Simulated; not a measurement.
# BiF2Tl, r2SCAN with spin-orbit coupling: a self-consistent calculation at fixed positions

Program: an electronic-structure code (development build), plane waves with its own PAW datasets. The cell is a known structure type with other elements put in, then strained and with its atoms displaced. It was generated, and needn't be a real material.

## Input

Lengths are in Å, energies in eV and positions fractional. Keys for the starting density, mixing and convergence are left out.

```yaml
crystal:
  lattice:
    - [1.01379, -3.639151, 0.050143]
    - [1.031843, -1.617192, -3.518715]
    - [6.86075, 0.089502, 0.016559]
  atoms:
    - { symbol: Bi, position: [0.549435, 0.418886, 0.5049] }
    - { symbol: F, position: [0.806129, 0.740915, 0.735643] }
    - { symbol: F, position: [0.195477, 0.24698, 0.256507] }
    - { symbol: Tl, position: [0.040149, 0.002074, 0.002718] }
kpoints:
  mp_grid: { grid: [5, 5, 3], shift: [0.5, 0.0, 0.5] }
magnetization:
  noncollinear: true
  spin_orbit: true
scf:
  occupations: { method: fermi_dirac, width: 0.0593 }
hamiltonian:
  pseudopotentials: { kind: paw_fr }
  xc: r2scan
basis:
  ecutwfc: 500
```

## Result

- Free energy: -25422.1363 eV per cell, -6355.5341 eV per atom (its zero depends on the PAW datasets)
- Energy extrapolated to zero smearing: -25422.1357 eV per cell
- Valence electrons: 42
- k-points at the start of the run: 38
- Spin: spinor wavefunctions, with every site's spin moment under 0.01 μB

Electrons near each atom are the smooth valence density's integral over a sphere (radii in Å: Bi 1.40, F 0.96, Tl 1.40). The spheres may overlap, only waves up to 11 Å⁻¹ are summed, and the values aren't ionic charges.

| Atom | Electrons |
|---|---|
| Bi 1 | 12.65 |
| F 2 | 6.65 |
| F 3 | 6.67 |
| Tl 4 | 11.14 |

Long-wave Fourier components of the smooth valence density, as its integral over the cell times exp(-iG·r), in electrons:

| h k l | d, Å | Re | Im |
|---|---|---|---|
| 0 0 1 | 6.551 | -2.55 | 0.20 |
| 0 1 0 | 3.542 | -0.17 | -4.56 |
| 0 1 1 | 3.343 | 3.92 | 3.09 |
| 1 0 0 | 3.334 | 3.05 | 0.74 |
| 0 0 2 | 3.275 | 4.70 | -1.34 |
| 1 1 1 | 3.244 | -4.15 | -3.64 |
| 1 0 1 | 3.194 | 4.10 | -4.94 |
| 1 1 0 | 3.154 | 4.42 | -0.61 |
| 0 1 -1 | 2.929 | 24.3 | 4.12 |
| 1 0 -1 | 2.790 | 23.1 | -3.80 |
| 1 1 2 | 2.710 | 23.1 | 0.01 |
| 0 1 2 | 2.619 | 1.26 | -3.07 |
| 1 1 -1 | 2.560 | 3.02 | -2.86 |
| 1 0 2 | 2.559 | -2.75 | 0.66 |

This state isn't known to be the ground state.
